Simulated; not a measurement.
# CoCl2, a composed functional: a self-consistent calculation at fixed positions

Program: an electronic-structure code (development build), plane waves with its own PAW datasets. The cell is a known structure type with other elements put in, then strained and with its atoms displaced. It was generated, and needn't be a real material.

## Input

Lengths are in Å, energies in eV and positions fractional. Keys for the starting density, mixing and convergence are left out.

```yaml
crystal:
  lattice:
    - [3.241382, 1.831551, 0.023237]
    - [3.184807, -1.734652, 0.04977]
    - [0.765892, 0.054492, -5.953022]
  atoms:
    - { symbol: Co, position: [0.339803, 0.416465, 0.793386], spin: 3.0 }
    - { symbol: Cl, position: [0.720693, 0.721576, 0.550251] }
    - { symbol: Cl, position: [0.997574, 0.99582, 0.006603] }
kpoints:
  mp_grid: { grid: [3, 4, 2], shift: [0, 0, 0] }
magnetization:
  spin_polarized: true
scf:
  occupations: { method: gaussian, width: 0.0851 }
hamiltonian:
  pseudopotentials: { kind: paw }
  xc:
    exchange: pbe
    correlation: pbe
    exx: [{ coeff: 0.351, omega: 0.471 }, { coeff: 0.123 }]
basis:
  ecutwfc: 420
```

## Result

The hybrid ran on the mesh above. Its free energy and density were then corrected to a 6×6×3 mesh, by adding the change that a PBE run showed between the two meshes.

- Free energy: -7288.6518 eV per cell, -2429.5506 eV per atom (its zero depends on the PAW datasets)
- Valence electrons: 31
- k-points at the start of the run: 14
- Spin: collinear
- Total spin moment of the cell: about 3.0 μB

Electrons near each atom are the smooth valence density's integral over a sphere (radii in Å: Co 1.39, Cl 1.28). The spheres may overlap, only waves up to 11 Å⁻¹ are summed, and the values aren't ionic charges. The spin moments are the program's own, from other spheres that don't overlap.

| Atom | Electrons | Spin moment, μB |
|---|---|---|
| Co 1 | 15.99 | 2.68 |
| Cl 2 | 6.25 | 0.09 |
| Cl 3 | 6.31 | 0.08 |

Long-wave Fourier components of the smooth valence density, as its integral over the cell times exp(-iG·r), in electrons:

| h k l | d, Å | Re | Im |
|---|---|---|---|
| 0 0 1 | 5.961 | 4.37 | 16.3 |
| 1 1 0 | 3.191 | 0.76 | 11.5 |
| 1 0 0 | 3.151 | -3.69 | -6.95 |
| 0 1 0 | 3.074 | -7.84 | -2.56 |
| 0 0 2 | 2.980 | -4.38 | 4.13 |
| 1 1 1 | 2.959 | -4.80 | 3.98 |
| 1 0 1 | 2.871 | 10.9 | -12.3 |
| 0 1 1 | 2.781 | 5.62 | -14.6 |
| 1 0 -1 | 2.708 | -6.83 | 0.89 |
| 1 1 -1 | 2.686 | 16.6 | 4.79 |
| 0 1 -1 | 2.686 | -4.00 | 5.82 |
| 1 1 2 | 2.316 | -5.86 | -8.34 |
| 1 0 2 | 2.246 | 12.3 | 6.34 |
| 0 1 2 | 2.187 | 13.0 | 1.33 |

This state isn't known to be the ground state.
